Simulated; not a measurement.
# LuCu, LDA with spin-orbit coupling: a self-consistent calculation at fixed positions

Program: an electronic-structure code (development build), plane waves with its own PAW datasets. The cell is a known structure type with other elements put in, then strained and with its atoms displaced. It was generated, and needn't be a real material.

## Input

Lengths are in Å, energies in eV and positions fractional. Keys for the starting density, mixing and convergence are left out.

```yaml
crystal:
  lattice:
    - [3.331033, 0.056057, 0.049724]
    - [0.056057, 3.334345, -0.051616]
    - [0.049724, -0.051616, 3.436117]
  atoms:
    - { symbol: Lu, position: [0.506988, 0.52542, 0.490196] }
    - { symbol: Cu, position: [0.998612, 0.00186, 0.015844], spin: 1, spin_axis: [0.01447, -0.01502, 0.99978] }
kpoints:
  mp_grid: { grid: [5, 5, 5], shift: [0.0, 0.5, 0.5] }
magnetization:
  noncollinear: true
  spin_orbit: true
scf:
  occupations: { method: fermi_dirac, width: 0.109 }
hamiltonian:
  pseudopotentials: { kind: paw_fr }
  xc: lda
basis:
  ecutwfc: 420
```

## Result

- Free energy: -21065.9173 eV per cell, -10532.9587 eV per atom (its zero depends on the PAW datasets)
- Energy extrapolated to zero smearing: -21065.8968 eV per cell
- Valence electrons: 44
- k-points at the start of the run: 125
- Spin: spinor wavefunctions, with every site's spin moment under 0.01 μB

Electrons near each atom are the smooth valence density's integral over a sphere (radii in Å: Lu 1.40, Cu 1.40). The spheres may overlap, only waves up to 11 Å⁻¹ are summed, and the values aren't ionic charges.

| Atom | Electrons |
|---|---|
| Lu 1 | 22.91 |
| Cu 2 | 18.57 |

Long-wave Fourier components of the smooth valence density, as the integral over the cell of the density times exp(-iG·r), in electrons:

| h k l | d, Å | Re | Im |
|---|---|---|---|
| 0 0 1 | 3.434 | -3.07 | -2.68 |
| 0 1 0 | 3.332 | -2.69 | 2.72 |
| 1 0 0 | 3.329 | -2.89 | 0.94 |
| 0 1 -1 | 2.429 | 27.5 | -2.12 |
| 1 0 1 | 2.427 | 27.8 | -0.92 |
| 1 1 0 | 2.396 | 27.3 | -3.01 |
| 1 0 -1 | 2.355 | 27.1 | -0.15 |
| 0 1 1 | 2.355 | 27.1 | -2.84 |
| 1 -1 0 | 2.315 | 26.8 | 1.91 |
| 1 1 -1 | 1.966 | -0.89 | 4.32 |
| 1 1 1 | 1.964 | -1.20 | 0.61 |
| 1 -1 1 | 1.959 | -1.10 | -3.05 |
| 1 -1 -1 | 1.883 | -1.15 | 0.64 |
| 0 0 2 | 1.717 | 20.1 | -0.68 |

This state isn't known to be the ground state.
